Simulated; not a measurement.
# LaC4H12, r2SCAN: a self-consistent calculation at fixed positions

Program: an electronic-structure code (development build), plane waves with its own PAW datasets. The system is an isolated atom, molecule or cluster in a periodic box.

## Input

Lengths are in Å, energies in eV and positions fractional. Keys for the starting density, mixing and convergence are left out.

```yaml
crystal:
  lattice:
    - [15.625172, 0.0, 0.0]
    - [0.0, 14.66662, 0.0]
    - [0.0, 0.0, 15.434387]
  atoms:
    - { symbol: La, position: [0.492838896, 0.552851759, 0.469032843] }
    - { symbol: C, position: [0.341497432, 0.623145824, 0.38872683] }
    - { symbol: H, position: [0.31289516, 0.673856076, 0.427736858] }
    - { symbol: H, position: [0.355994895, 0.662447221, 0.330622092] }
    - { symbol: H, position: [0.305468874, 0.563040473, 0.377183605] }
    - { symbol: C, position: [0.641242674, 0.6005814, 0.369133316] }
    - { symbol: H, position: [0.640622035, 0.674566886, 0.369842881] }
    - { symbol: H, position: [0.694531126, 0.567931997, 0.403551714] }
    - { symbol: H, position: [0.633575527, 0.565826496, 0.309244789] }
    - { symbol: C, position: [0.48219182, 0.358653157, 0.476819096] }
    - { symbol: H, position: [0.417786621, 0.342701084, 0.515249035] }
    - { symbol: H, position: [0.469232249, 0.325433114, 0.416015166] }
    - { symbol: H, position: [0.536090503, 0.334974334, 0.504757489] }
    - { symbol: C, position: [0.50787477, 0.619097023, 0.633881176] }
    - { symbol: H, position: [0.456393095, 0.667330731, 0.648327878] }
    - { symbol: H, position: [0.502617978, 0.562285407, 0.690755211] }
    - { symbol: H, position: [0.567617583, 0.657892196, 0.646398109] }
kpoints:
  mp_grid: { grid: [1, 1, 1], shift: [0.0, 0.0, 0.0] }
magnetization:
  spin_polarized: false
scf:
  occupations: { method: fermi_dirac }
  lower_state_search: "off"
hamiltonian:
  pseudopotentials: { kind: paw }
  xc: r2scan
total_charge: 1
basis:
  ecutwfc: 500
```

## Result

- Free energy: -7454.9142 eV per cell, -438.5244 eV per atom (its zero depends on the PAW datasets)
- Energy extrapolated to zero smearing: -7454.7113 eV per cell
- Valence electrons: 38
- k-points at the start of the run: 1
- Spin: not polarised

Electrons near each atom are the smooth valence density's integral over a sphere (radii in Å: La 1.40, C 1.06, H 0.66). The spheres may overlap, only waves up to 11 Å⁻¹ are summed, and the values aren't ionic charges.

| Atom | Electrons |
|---|---|
| La 1 | 8.00 |
| C 2 | 4.34 |
| H 3 | 0.91 |
| H 4 | 0.86 |
| H 5 | 0.90 |
| C 6 | 4.28 |
| H 7 | 0.86 |
| H 8 | 0.85 |
| H 9 | 0.90 |
| C 10 | 4.28 |
| H 11 | 0.75 |
| H 12 | 0.88 |
| H 13 | 0.97 |
| C 14 | 4.16 |
| H 15 | 0.86 |
| H 16 | 0.73 |
| H 17 | 0.84 |

Long-wave Fourier components of the smooth valence density, as its integral over the cell times exp(-iG·r), in electrons:

| h k l | d, Å | Re | Im |
|---|---|---|---|
| 1 0 0 | 15.625 | -30.7 | -1.43 |
| 0 0 1 | 15.434 | -29.9 | -6.89 |
| 0 1 0 | 14.667 | -28.0 | 11.1 |
| 1 0 1 | 10.981 | 24.4 | 4.56 |
| 1 0 -1 | 10.981 | 25.0 | -0.98 |
| 1 1 0 | 10.694 | 22.9 | -6.65 |
| 1 -1 0 | 10.694 | 22.6 | 7.48 |
| 0 1 1 | 10.632 | 24.3 | -1.27 |
| 0 1 -1 | 10.632 | 20.0 | -12.0 |
| 1 1 1 | 8.790 | -18.4 | 0.19 |
| 1 1 -1 | 8.790 | -18.8 | 5.76 |
| 1 -1 1 | 8.790 | -18.6 | -6.56 |
| 1 -1 -1 | 8.790 | -17.6 | -2.83 |
| 2 0 0 | 7.813 | 15.9 | 1.25 |

This state isn't known to be the ground state.
